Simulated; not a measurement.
# Pd2CeGa3, PBE: a self-consistent calculation at fixed positions

Program: an electronic-structure code (development build), plane waves with its own PAW datasets. The cell is strained, with displaced atoms. It was generated, and needn't be a real material.

## Input

Lengths are in Å, energies in eV and positions fractional. Keys for the starting density, mixing and convergence are left out.

```yaml
crystal:
  lattice:
    - [5.435092, -0.098324, 0.135211]
    - [-2.802697, 4.76408, -0.117171]
    - [0.10658, -0.045114, 4.342324]
  atoms:
    - { symbol: Pd, position: [0.335662, 0.666069, 0.996186] }
    - { symbol: Pd, position: [0.65045, 0.316047, 0.000189] }
    - { symbol: Ce, position: [0.998364, 4.1e-05, 0.043695] }
    - { symbol: Ga, position: [0.49907, 0.005263, 0.492585] }
    - { symbol: Ga, position: [0.500415, 0.51282, 0.506125] }
    - { symbol: Ga, position: [0.985914, 0.504668, 0.497516] }
kpoints:
  mp_grid: { grid: [4, 4, 4], shift: [0.0, 0.0, 0.5] }
magnetization:
  spin_polarized: true
scf:
  occupations: { method: fermi_dirac, width: 0.0351 }
hamiltonian:
  pseudopotentials: { kind: paw }
  xc: pbe
basis:
  ecutwfc: 420
```

## Result

- Free energy: -31874.4416 eV per cell, -5312.4069 eV per atom (its zero depends on the PAW datasets)
- Energy extrapolated to zero smearing: -31874.4274 eV per cell
- Valence electrons: 87
- k-points at the start of the run: 32
- Spin: collinear
- Total spin moment of the cell: about 0.5 μB

Electrons near each atom are the smooth valence density's integral over a sphere (radii in Å: Pd 1.40, Ce 1.40, Ga 1.40). The spheres may overlap, only waves up to 11 Å⁻¹ are summed, and the values aren't ionic charges. The spin moments are the program's own, from other spheres that don't overlap.

| Atom | Electrons | Spin moment, μB |
|---|---|---|
| Pd 1 | 17.39 | -0.01 |
| Pd 2 | 17.40 | -0.01 |
| Ce 3 | 9.25 | 0.45 |
| Ga 4 | 12.17 | 0.00 |
| Ga 5 | 12.15 | 0.00 |
| Ga 6 | 12.17 | 0.00 |

Long-wave Fourier components of the smooth valence density, as its integral over the cell times exp(-iG·r), in electrons:

| h k l | d, Å | Re | Im |
|---|---|---|---|
| 1 -1 0 | 4.777 | -17.9 | -0.60 |
| 0 1 0 | 4.712 | -16.7 | 0.09 |
| 1 0 0 | 4.633 | -19.6 | 0.30 |
| 0 0 1 | 4.338 | 3.95 | -1.92 |
| 1 -1 1 | 3.299 | 1.85 | 0.34 |
| 0 1 -1 | 3.223 | 3.43 | 0.82 |
| 1 0 1 | 3.218 | 1.09 | -2.95 |
| 0 1 1 | 3.161 | 2.73 | -3.49 |
| 1 -1 -1 | 3.130 | 2.28 | 1.46 |
| 1 0 -1 | 3.117 | 0.41 | 0.20 |
| 1 -2 0 | 2.761 | 16.8 | -2.20 |
| 2 -1 0 | 2.714 | 16.6 | -1.30 |
| 1 1 0 | 2.678 | 15.9 | 1.16 |
| 2 -2 0 | 2.389 | 16.5 | 3.97 |

This state isn't known to be the ground state. An open f shell has many self-consistent states, and a run often ends in a higher one.
